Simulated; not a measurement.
# Li2Tb2O4, PBE +U: a self-consistent calculation at fixed positions

Program: an electronic-structure code (development build), plane waves with its own PAW datasets. The cell is a known structure type with other elements put in, at an estimated volume. It was generated, and needn't be a real material.

## Input

Lengths are in Å, energies in eV and positions fractional. Keys for the starting density, mixing and convergence are left out.

```yaml
crystal:
  lattice:
    - [0.0, 4.4418827, 0.0]
    - [4.4418827, 0.0, 0.0]
    - [2.22094135, 2.22094135, -5.12524935]
  atoms:
    - { symbol: Li, position: [0.5, 0.5, 0.0] }
    - { symbol: Li, position: [0.25, 0.75, 0.5] }
    - { symbol: Tb, position: [0.0, 0.0, 0.0], spin: 6.0 }
    - { symbol: Tb, position: [0.75, 0.25, 0.5], spin: -6.0 }
    - { symbol: O, position: [0.2234, 0.2234, 0.5532] }
    - { symbol: O, position: [0.9734, 0.4734, 0.0532] }
    - { symbol: O, position: [0.5266, 0.0266, 0.9468] }
    - { symbol: O, position: [0.7766, 0.7766, 0.4468] }
kpoints:
  mp_grid: { grid: [5, 5, 4], shift: [0.0, 0.0, 0.5] }
magnetization:
  spin_polarized: true
scf:
  occupations: { method: cold, width: 0.0308 }
hamiltonian:
  pseudopotentials: { kind: paw }
  xc: pbe
  hubbard: { projectors: atomic, sites: [{ species: Tb, l: f, u_eff: 3.41 }] }
basis:
  ecutwfc: 420
```

## Result

- Free energy: -22578.6248 eV per cell, -2822.3281 eV per atom (its zero depends on the PAW datasets)
- Energy extrapolated to zero smearing: -22578.6248 eV per cell
- Valence electrons: 68
- k-points at the start of the run: 30
- Spin: collinear
- Total spin moment of the cell: about 0.0 μB

Electrons near each atom are the smooth valence density's integral over a sphere (radii in Å: Li 1.40, Tb 1.40, O 0.95). The spheres may overlap, only waves up to 11 Å⁻¹ are summed, and the values aren't ionic charges. The spin moments are the program's own, from other spheres that don't overlap.

| Atom | Electrons | Spin moment, μB |
|---|---|---|
| Li 1 | 2.79 | 0.00 |
| Li 2 | 2.79 | 0.00 |
| Tb 3 | 17.05 | 5.85 |
| Tb 4 | 17.05 | -5.85 |
| O 5 | 5.72 | 0.00 |
| O 6 | 5.72 | 0.00 |
| O 7 | 5.72 | 0.00 |
| O 8 | 5.72 | 0.00 |

Long-wave Fourier components of the smooth valence density, as the integral over the cell of the density times exp(-iG·r), in electrons:

| h k l | d, Å | Re | Im |
|---|---|---|---|
| 0 1 0 | 4.076 | 13.6 | -13.6 |
| 0 1 1 | 4.076 | 13.6 | 13.6 |
| 1 0 0 | 4.076 | 13.6 | 13.6 |
| 1 0 1 | 4.076 | 13.6 | -13.6 |
| 0 1 2 | 2.708 | 4.77 | -4.77 |
| 0 1 -1 | 2.708 | 4.77 | 4.77 |
| 1 0 2 | 2.708 | 4.77 | 4.77 |
| 1 0 -1 | 2.708 | 4.77 | -4.77 |
| 1 1 0 | 2.678 | 8.65 | 0.00 |
| 1 1 2 | 2.678 | 8.65 | 0.00 |
| 1 -1 1 | 2.678 | 8.65 | 0.00 |
| 1 -1 -1 | 2.678 | 8.65 | 0.00 |
| 0 0 2 | 2.563 | 36.5 | 0.00 |
| 0 2 1 | 2.221 | 34.5 | 0.00 |

This state isn't known to be the ground state. An open f shell has many self-consistent states, and a run often ends in a higher one.
